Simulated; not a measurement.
# Rh4Ge4Lu4, r2SCAN: a self-consistent calculation at fixed positions

Program: an electronic-structure code (development build), plane waves with its own PAW datasets. The cell is a crystal's, with a point defect. It was generated, and needn't be a real material.

## Input

Lengths are in Å, energies in eV and positions fractional. Keys for the starting density, mixing and convergence are left out.

```yaml
crystal:
  lattice:
    - [6.8541, 0.022948, -0.011833]
    - [0.014363, 4.272983, -0.00566]
    - [-0.013163, -0.010059, 7.619404]
  atoms:
    - { symbol: Rh, position: [0.768339, 0.221662, 0.630337] }
    - { symbol: Ge, position: [0.689856, 0.765238, 0.125238] }
    - { symbol: Ge, position: [0.309998, 0.245233, 0.883438] }
    - { symbol: Ge, position: [0.218251, 0.775013, 0.393601] }
    - { symbol: Rh, position: [0.157982, 0.219493, 0.570391] }
    - { symbol: Ge, position: [0.367896, 0.740169, 0.061409] }
    - { symbol: Rh, position: [0.686916, 0.257361, 0.901223] }
    - { symbol: Rh, position: [0.837594, 0.763393, 0.445778] }
    - { symbol: Lu, position: [0.500339, 0.256717, 0.277883] }
    - { symbol: Lu, position: [0.032981, 0.776921, 0.824159] }
    - { symbol: Lu, position: [0.941384, 0.227037, 0.198821] }
    - { symbol: Lu, position: [0.492574, 0.748113, 0.698801] }
kpoints:
  mp_grid: { grid: [3, 4, 3], shift: [0.5, 0.5, 0.0] }
magnetization:
  spin_polarized: false
scf:
  occupations: { method: fermi_dirac, width: 0.0913 }
  lower_state_search: "off"
hamiltonian:
  pseudopotentials: { kind: paw }
  xc: r2scan
basis:
  ecutwfc: 500
```

## Result

- Free energy: -101852.6938 eV per cell, -8487.7245 eV per atom (its zero depends on the PAW datasets)
- Energy extrapolated to zero smearing: -101852.5886 eV per cell
- Valence electrons: 224
- k-points at the start of the run: 18
- Spin: not polarised

Electrons near each atom are the smooth valence density's integral over a sphere (radii in Å: Rh 1.40, Ge 1.40, Lu 1.40). The spheres may overlap, only waves up to 11 Å⁻¹ are summed, and the values aren't ionic charges.

| Atom | Electrons |
|---|---|
| Rh 1 | 16.71 |
| Ge 2 | 13.42 |
| Ge 3 | 13.28 |
| Ge 4 | 13.16 |
| Rh 5 | 16.33 |
| Ge 6 | 13.38 |
| Rh 7 | 16.72 |
| Rh 8 | 16.35 |
| Lu 9 | 22.98 |
| Lu 10 | 22.88 |
| Lu 11 | 22.95 |
| Lu 12 | 22.95 |

Long-wave Fourier components of the smooth valence density, as the integral over the cell of the density times exp(-iG·r), in electrons:

| h k l | d, Å | Re | Im |
|---|---|---|---|
| 0 0 1 | 7.619 | 0.04 | 6.50 |
| 1 0 0 | 6.854 | -5.26 | 10.3 |
| 1 0 -1 | 5.104 | -17.7 | 0.64 |
| 1 0 1 | 5.087 | -1.23 | 2.94 |
| 0 1 0 | 4.273 | 13.3 | -3.86 |
| 0 0 2 | 3.810 | -28.2 | -0.52 |
| 0 1 -1 | 3.731 | 17.1 | -3.02 |
| 0 1 1 | 3.723 | -24.3 | 0.02 |
| 1 1 0 | 3.637 | 22.0 | -0.80 |
| 1 -1 0 | 3.615 | -3.36 | 1.57 |
| 2 0 0 | 3.427 | 11.5 | 6.88 |
| 1 0 -2 | 3.335 | -7.85 | -16.0 |
| 1 0 2 | 3.325 | 27.3 | 2.00 |
| 1 1 -1 | 3.287 | 6.46 | -0.26 |

This state isn't known to be the ground state.
